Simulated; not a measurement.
# Zn4Se8W2, a composed functional: a self-consistent calculation at fixed positions

Program: an electronic-structure code (development build), plane waves with its own PAW datasets. The cell is a known structure type with other elements put in, at an estimated volume. It was generated, and needn't be a real material.

## Input

Lengths are in Å, energies in eV and positions fractional. Keys for the starting density, mixing and convergence are left out.

```yaml
crystal:
  lattice:
    - [6.16965356, 3.76644278, 0.0]
    - [6.16965356, -3.76644278, 0.0]
    - [0.06395504, 0.0, -6.31798329]
  atoms:
    - { symbol: Zn, position: [0.652, 0.946, 0.754] }
    - { symbol: Zn, position: [0.054, 0.348, 0.746] }
    - { symbol: Zn, position: [0.348, 0.054, 0.246] }
    - { symbol: Zn, position: [0.946, 0.652, 0.254] }
    - { symbol: Se, position: [0.2683, 0.9843, 0.8779] }
    - { symbol: Se, position: [0.0157, 0.7317, 0.6221] }
    - { symbol: Se, position: [0.7317, 0.0157, 0.1221] }
    - { symbol: Se, position: [0.9843, 0.2683, 0.3779] }
    - { symbol: W, position: [0.32837, 0.67163, 0.75] }
    - { symbol: W, position: [0.67163, 0.32837, 0.25] }
    - { symbol: Se, position: [0.4929, 0.2925, 0.5585] }
    - { symbol: Se, position: [0.7075, 0.5071, 0.9415] }
    - { symbol: Se, position: [0.5071, 0.7075, 0.4415] }
    - { symbol: Se, position: [0.2925, 0.4929, 0.0585] }
kpoints:
  mp_grid: { grid: [3, 3, 3], shift: [0.0, 0.0, 0.5] }
magnetization:
  spin_polarized: false
scf:
  occupations: { method: methfessel_paxton, width: 0.1582 }
  lower_state_search: "off"
hamiltonian:
  pseudopotentials: { kind: paw }
  xc:
    exchange: { pbe: { weight: 1.0, kappa: 0.557, mu: 0.2138 } }
    correlation: { pbe: { weight: 1.0, beta: 0.0401 } }
basis:
  ecutwfc: 420
```

## Result

- Free energy: -77813.8871 eV per cell, -5558.1348 eV per atom (its zero depends on the PAW datasets)
- Energy extrapolated to zero smearing: -77813.8913 eV per cell
- Valence electrons: 204
- k-points at the start of the run: 10
- Spin: not polarised

Electrons near each atom are the smooth valence density's integral over a sphere (radii in Å: Zn 1.40, Se 1.40, W 1.40). The spheres may overlap, only waves up to 11 Å⁻¹ are summed, and the values aren't ionic charges.

| Atom | Electrons |
|---|---|
| Zn 1 | 11.17 |
| Zn 2 | 11.17 |
| Zn 3 | 11.17 |
| Zn 4 | 11.17 |
| Se 5 | 15.34 |
| Se 6 | 15.34 |
| Se 7 | 15.34 |
| Se 8 | 15.34 |
| W 9 | 12.89 |
| W 10 | 12.89 |
| Se 11 | 15.21 |
| Se 12 | 15.21 |
| Se 13 | 15.21 |
| Se 14 | 15.21 |

Long-wave Fourier components of the smooth valence density, as its integral over the cell times exp(-iG·r), in electrons:

| h k l | d, Å | Re | Im |
|---|---|---|---|
| 1 0 0 | 6.429 | -14.5 | 0.00 |
| 0 1 0 | 6.429 | -14.5 | 0.00 |
| 1 1 0 | 6.169 | 0.14 | 0.00 |
| 1 0 1 | 4.518 | 16.0 | 0.00 |
| 0 1 1 | 4.518 | -16.0 | 0.00 |
| 1 0 -1 | 4.495 | -23.4 | 0.00 |
| 0 1 -1 | 4.495 | 23.4 | 0.00 |
| 1 -1 0 | 3.766 | -15.8 | 0.00 |
| 1 2 0 | 3.610 | -30.8 | 0.00 |
| 2 1 0 | 3.610 | -30.8 | 0.00 |
| 1 -1 1 | 3.235 | -0.20 | 0.00 |
| 1 -1 -1 | 3.235 | 0.20 | 0.00 |
| 2 0 0 | 3.215 | 2.14 | 0.00 |
| 0 2 0 | 3.215 | 2.14 | 0.00 |

This state isn't known to be the ground state.
